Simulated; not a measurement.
# Ni4Ca2, RPBE: a self-consistent calculation at fixed positions

Program: an electronic-structure code (development build), plane waves with its own PAW datasets. The cell is a known structure type with other elements put in, then strained and with its atoms displaced. It was generated, and needn't be a real material.

## Input

Lengths are in Å, energies in eV and positions fractional. Keys for the starting density, mixing and convergence are left out.

```yaml
crystal:
  lattice:
    - [0.086517, 3.586887, 3.559165]
    - [3.619261, 0.078849, 3.566832]
    - [3.684682, 3.659977, 0.013427]
  atoms:
    - { symbol: Ni, position: [0.598972, 0.655749, 0.604953] }
    - { symbol: Ni, position: [0.057393, 0.675908, 0.689099] }
    - { symbol: Ni, position: [0.569764, 0.661784, 0.138705] }
    - { symbol: Ni, position: [0.59495, 0.172184, 0.596776] }
    - { symbol: Ca, position: [0.959909, 0.954459, 0.055923] }
    - { symbol: Ca, position: [0.242079, 0.241858, 0.263284] }
kpoints:
  mp_grid: { grid: [5, 5, 4], shift: [0.5, 0.5, 0.5] }
magnetization:
  spin_polarized: false
scf:
  occupations: { method: fermi_dirac, width: 0.0271 }
  lower_state_search: "off"
hamiltonian:
  pseudopotentials: { kind: paw }
  xc: rpbe
basis:
  ecutwfc: 420
```

## Result

- Free energy: -27021.4251 eV per cell, -4503.5709 eV per atom (its zero depends on the PAW datasets)
- Energy extrapolated to zero smearing: -27021.4177 eV per cell
- Valence electrons: 92
- k-points at the start of the run: 50
- Spin: not polarised

Electrons near each atom are the smooth valence density's integral over a sphere (radii in Å: Ni 1.38, Ca 1.40). The spheres may overlap, only waves up to 11 Å⁻¹ are summed, and the values aren't ionic charges.

| Atom | Electrons |
|---|---|
| Ni 1 | 17.70 |
| Ni 2 | 17.70 |
| Ni 3 | 17.71 |
| Ni 4 | 17.68 |
| Ca 5 | 8.77 |
| Ca 6 | 8.71 |

Long-wave Fourier components of the smooth valence density, as its integral over the cell times exp(-iG·r), in electrons:

| h k l | d, Å | Re | Im |
|---|---|---|---|
| 1 1 1 | 4.205 | -17.8 | -9.79 |
| 0 0 1 | 4.184 | -14.7 | 11.3 |
| 0 1 0 | 4.084 | -9.19 | 21.0 |
| 1 0 0 | 4.073 | -17.6 | 13.4 |
| 0 1 1 | 3.606 | -4.42 | 2.68 |
| 1 0 1 | 3.582 | 5.36 | 0.67 |
| 1 1 0 | 3.556 | 0.42 | 2.56 |
| 1 1 2 | 2.597 | 6.70 | -8.25 |
| 1 2 1 | 2.540 | 6.86 | -3.16 |
| 2 1 1 | 2.525 | 8.30 | 5.30 |
| 1 0 -1 | 2.525 | 13.8 | -10.4 |
| 0 1 -1 | 2.522 | 9.37 | 8.07 |
| 1 -1 0 | 2.489 | 11.3 | -3.22 |
| 1 2 2 | 2.200 | 27.8 | -18.7 |

This state isn't known to be the ground state.
